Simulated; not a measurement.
# Hf2Ge2Mg2, HSE06: a self-consistent calculation at fixed positions

Program: an electronic-structure code (development build), plane waves with its own PAW datasets. The cell is a known structure type with other elements put in, at an estimated volume. It was generated, and needn't be a real material.

## Input

Lengths are in Å, energies in eV and positions fractional. Keys for the starting density, mixing and convergence are left out.

```yaml
crystal:
  lattice:
    - [4.104156, 0.0, 0.0]
    - [0.0, 4.104156, 0.0]
    - [0.0, 0.0, 6.773408]
  atoms:
    - { symbol: Hf, position: [0.75, 0.25, 0.5] }
    - { symbol: Hf, position: [0.25, 0.75, 0.5] }
    - { symbol: Ge, position: [0.25, 0.25, 0.7483] }
    - { symbol: Ge, position: [0.75, 0.75, 0.2517] }
    - { symbol: Mg, position: [0.25, 0.25, 0.1623] }
    - { symbol: Mg, position: [0.75, 0.75, 0.8377] }
kpoints:
  mp_grid: { grid: [3, 3, 2], shift: [0, 0, 0] }
magnetization:
  spin_polarized: false
scf:
  occupations: { method: fermi_dirac, width: 0.1464 }
hamiltonian:
  pseudopotentials: { kind: paw }
  xc: hse06
basis:
  ecutwfc: 420
```

## Result

The hybrid ran on the mesh above. Its free energy and density were then corrected to a 5×5×3 mesh, by adding the change that a PBE run showed between the two meshes.

- Free energy: -43884.4356 eV per cell, -7314.0726 eV per atom (its zero depends on the PAW datasets)
- Valence electrons: 100
- k-points at the start of the run: 6
- Spin: not polarised

Electrons near each atom are the smooth valence density's integral over a sphere (radii in Å: Hf 1.40, Ge 1.40, Mg 1.40). The spheres may overlap, only waves up to 11 Å⁻¹ are summed, and the values aren't ionic charges.

| Atom | Electrons |
|---|---|
| Hf 1 | 24.36 |
| Hf 2 | 24.36 |
| Ge 3 | 13.32 |
| Ge 4 | 13.32 |
| Mg 5 | 8.95 |
| Mg 6 | 8.95 |

Long-wave Fourier components of the smooth valence density, as its integral over the cell times exp(-iG·r), in electrons:

| h k l | d, Å | Re | Im |
|---|---|---|---|
| 0 0 1 | 6.773 | -38.3 | 0.00 |
| 0 1 1 | 3.510 | 8.21 | 0.00 |
| 0 1 -1 | 3.510 | -8.21 | 0.00 |
| 1 0 1 | 3.510 | 8.21 | 0.00 |
| 1 0 -1 | 3.510 | -8.21 | 0.00 |
| 0 0 2 | 3.387 | 9.89 | 0.00 |
| 1 1 0 | 2.902 | 0.88 | 0.00 |
| 1 -1 0 | 2.902 | -0.88 | 0.00 |
| 1 1 1 | 2.667 | -38.6 | 0.00 |
| 1 1 -1 | 2.667 | -38.6 | 0.00 |
| 1 -1 1 | 2.667 | 38.6 | 0.00 |
| 1 -1 -1 | 2.667 | 38.6 | 0.00 |
| 0 1 2 | 2.612 | -12.2 | 0.00 |
| 0 1 -2 | 2.612 | 12.2 | 0.00 |

This state isn't known to be the ground state.
